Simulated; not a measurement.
# Rh8Ge8, PBE: a self-consistent calculation at fixed positions

Program: an electronic-structure code (development build), plane waves with its own PAW datasets. The cell is a slab in vacuum. It was generated, and needn't be a real material.

## Input

Lengths are in Å, energies in eV and positions fractional. Keys for the starting density, mixing and convergence are left out.

```yaml
crystal:
  lattice:
    - [3.247939, 0.0, 0.0]
    - [0.060086, -5.752736, 0.0]
    - [0.0, 0.0, 24.756164]
  atoms:
    - { symbol: Rh, position: [0.213436, 0.991953, 0.054133] }
    - { symbol: Rh, position: [0.272207, 0.9827, 0.313794] }
    - { symbol: Rh, position: [0.869209, 0.022281, 0.212736] }
    - { symbol: Rh, position: [0.769481, 0.989906, 0.484896] }
    - { symbol: Rh, position: [0.769366, 0.51035, 0.179714] }
    - { symbol: Rh, position: [0.734921, 0.517769, 0.458363] }
    - { symbol: Rh, position: [0.270392, 0.492806, 0.078284] }
    - { symbol: Rh, position: [0.255264, 0.488954, 0.34858] }
    - { symbol: Ge, position: [0.236959, 0.168897, 0.144592] }
    - { symbol: Ge, position: [0.332206, 0.151481, 0.406533] }
    - { symbol: Ge, position: [0.775254, 0.785685, 0.11237] }
    - { symbol: Ge, position: [0.769511, 0.764312, 0.369758] }
    - { symbol: Ge, position: [0.749666, 0.268168, 0.012944] }
    - { symbol: Ge, position: [0.741588, 0.260546, 0.276597] }
    - { symbol: Ge, position: [0.289618, 0.645511, 0.245401] }
    - { symbol: Ge, position: [0.256288, 0.704599, 0.50283] }
kpoints:
  mp_grid: { grid: [6, 3, 1], shift: [0.0, 0.0, 0.0] }
magnetization:
  spin_polarized: false
scf:
  occupations: { method: fermi_dirac }
  lower_state_search: "off"
hamiltonian:
  pseudopotentials: { kind: paw }
  xc: pbe
basis:
  ecutwfc: 420
```

## Result

- Free energy: -85584.6338 eV per cell, -5349.0396 eV per atom (its zero depends on the PAW datasets)
- Energy extrapolated to zero smearing: -85584.4899 eV per cell
- Valence electrons: 248
- k-points at the start of the run: 10
- Spin: not polarised

Electrons near each atom are the smooth valence density's integral over a sphere (radii in Å: Rh 1.40, Ge 1.40). The spheres may overlap, only waves up to 11 Å⁻¹ are summed, and the values aren't ionic charges.

| Atom | Electrons |
|---|---|
| Rh 1 | 16.45 |
| Rh 2 | 16.60 |
| Rh 3 | 16.61 |
| Rh 4 | 16.29 |
| Rh 5 | 16.50 |
| Rh 6 | 16.45 |
| Rh 7 | 16.36 |
| Rh 8 | 16.48 |
| Ge 9 | 13.36 |
| Ge 10 | 13.01 |
| Ge 11 | 13.46 |
| Ge 12 | 13.42 |
| Ge 13 | 12.89 |
| Ge 14 | 13.53 |
| Ge 15 | 13.16 |
| Ge 16 | 13.62 |

Long-wave Fourier components of the smooth valence density, as its integral over the cell times exp(-iG·r), in electrons:

| h k l | d, Å | Re | Im |
|---|---|---|---|
| 0 0 1 | 24.756 | -11.5 | -147 |
| 0 0 2 | 12.378 | 14.2 | -5.01 |
| 0 0 3 | 8.252 | -13.7 | -43.5 |
| 0 0 4 | 6.189 | 15.0 | -9.34 |
| 0 1 0 | 5.753 | 3.70 | 2.75 |
| 0 1 1 | 5.603 | 0.50 | -22.5 |
| 0 1 -1 | 5.603 | 2.27 | -20.8 |
| 0 1 2 | 5.217 | 0.92 | 3.97 |
| 0 1 -2 | 5.217 | 1.07 | 4.86 |
| 0 0 5 | 4.951 | -20.8 | -20.1 |
| 0 1 3 | 4.719 | 7.42 | -14.6 |
| 0 1 -3 | 4.719 | 1.28 | -23.6 |
| 0 1 4 | 4.214 | 14.5 | -12.9 |
| 0 1 -4 | 4.214 | 4.19 | 3.18 |

This state isn't known to be the ground state.
